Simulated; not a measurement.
# Gd3Pd7Te4, r2SCAN: a self-consistent calculation at fixed positions

Program: an electronic-structure code (development build), plane waves with its own PAW datasets. The cell is a known structure type with other elements put in, then strained and with its atoms displaced. It was generated, and needn't be a real material.

## Input

Lengths are in Å, energies in eV and positions fractional. Keys for the starting density, mixing and convergence are left out.

```yaml
crystal:
  lattice:
    - [-0.003329, 4.259775, -0.00448]
    - [8.17439, -2.136275, -0.005154]
    - [-2.311346, 2.14022, -8.10958]
  atoms:
    - { symbol: Gd, position: [0.681902, 0.68279, 0.330076] }
    - { symbol: Gd, position: [0.314967, 0.317856, 0.679105] }
    - { symbol: Gd, position: [0.040128, 0.984426, 0.997725] }
    - { symbol: Pd, position: [0.517162, 0.285088, 0.274044] }
    - { symbol: Pd, position: [0.483012, 0.714757, 0.717176] }
    - { symbol: Pd, position: [0.354263, 0.98417, 0.36325] }
    - { symbol: Pd, position: [0.710935, 0.022117, 0.611225] }
    - { symbol: Pd, position: [0.175961, 0.41682, 0.06588] }
    - { symbol: Pd, position: [0.831796, 0.579917, 0.906427] }
    - { symbol: Pd, position: [0.016144, 0.521894, 0.509595] }
    - { symbol: Te, position: [0.345293, 0.755739, 0.061478] }
    - { symbol: Te, position: [0.665129, 0.263336, 0.926898] }
    - { symbol: Te, position: [0.118089, 0.806538, 0.594675] }
    - { symbol: Te, position: [0.894031, 0.178724, 0.415544] }
kpoints:
  mp_grid: { grid: [5, 3, 3], shift: [0.0, 0.5, 0.0] }
magnetization:
  spin_polarized: false
scf:
  occupations: { method: fermi_dirac }
  lower_state_search: standard
hamiltonian:
  pseudopotentials: { kind: paw }
  xc: r2scan
basis:
  ecutwfc: 500
```

## Result

- Free energy: -104904.8249 eV per cell, -7493.2018 eV per atom (its zero depends on the PAW datasets)
- Energy extrapolated to zero smearing: -104904.6061 eV per cell
- Valence electrons: 244
- k-points at the start of the run: 23
- Spin: not polarised

Electrons near each atom are the smooth valence density's integral over a sphere (radii in Å: Gd 1.40, Pd 1.40, Te 1.40). The spheres may overlap, only waves up to 11 Å⁻¹ are summed, and the values aren't ionic charges.

| Atom | Electrons |
|---|---|
| Gd 1 | 15.87 |
| Gd 2 | 15.89 |
| Gd 3 | 15.87 |
| Pd 4 | 17.30 |
| Pd 5 | 17.49 |
| Pd 6 | 17.56 |
| Pd 7 | 17.65 |
| Pd 8 | 17.43 |
| Pd 9 | 17.41 |
| Pd 10 | 17.64 |
| Te 11 | 14.37 |
| Te 12 | 14.37 |
| Te 13 | 14.67 |
| Te 14 | 14.55 |

Long-wave Fourier components of the smooth valence density, as its integral over the cell times exp(-iG·r), in electrons:

| h k l | d, Å | Re | Im |
|---|---|---|---|
| 0 0 1 | 8.109 | -13.9 | 3.93 |
| 0 1 0 | 7.862 | -6.53 | 3.51 |
| 0 1 -1 | 6.620 | -5.48 | 4.09 |
| 0 1 1 | 5.003 | -30.8 | -7.76 |
| 0 1 -2 | 4.087 | -10.4 | 3.13 |
| 1 -1 1 | 4.058 | -0.27 | -6.68 |
| 0 0 2 | 4.055 | 26.3 | 1.29 |
| 1 0 0 | 4.052 | -5.52 | -2.89 |
| 0 2 -1 | 3.991 | -4.08 | 15.0 |
| 0 2 0 | 3.931 | -13.2 | -0.73 |
| 1 0 1 | 3.920 | -3.18 | 0.47 |
| 1 -1 0 | 3.918 | -13.2 | -1.79 |
| 1 -1 2 | 3.396 | 11.1 | 3.62 |
| 1 0 -1 | 3.387 | 6.69 | -12.0 |

This state isn't known to be the ground state.
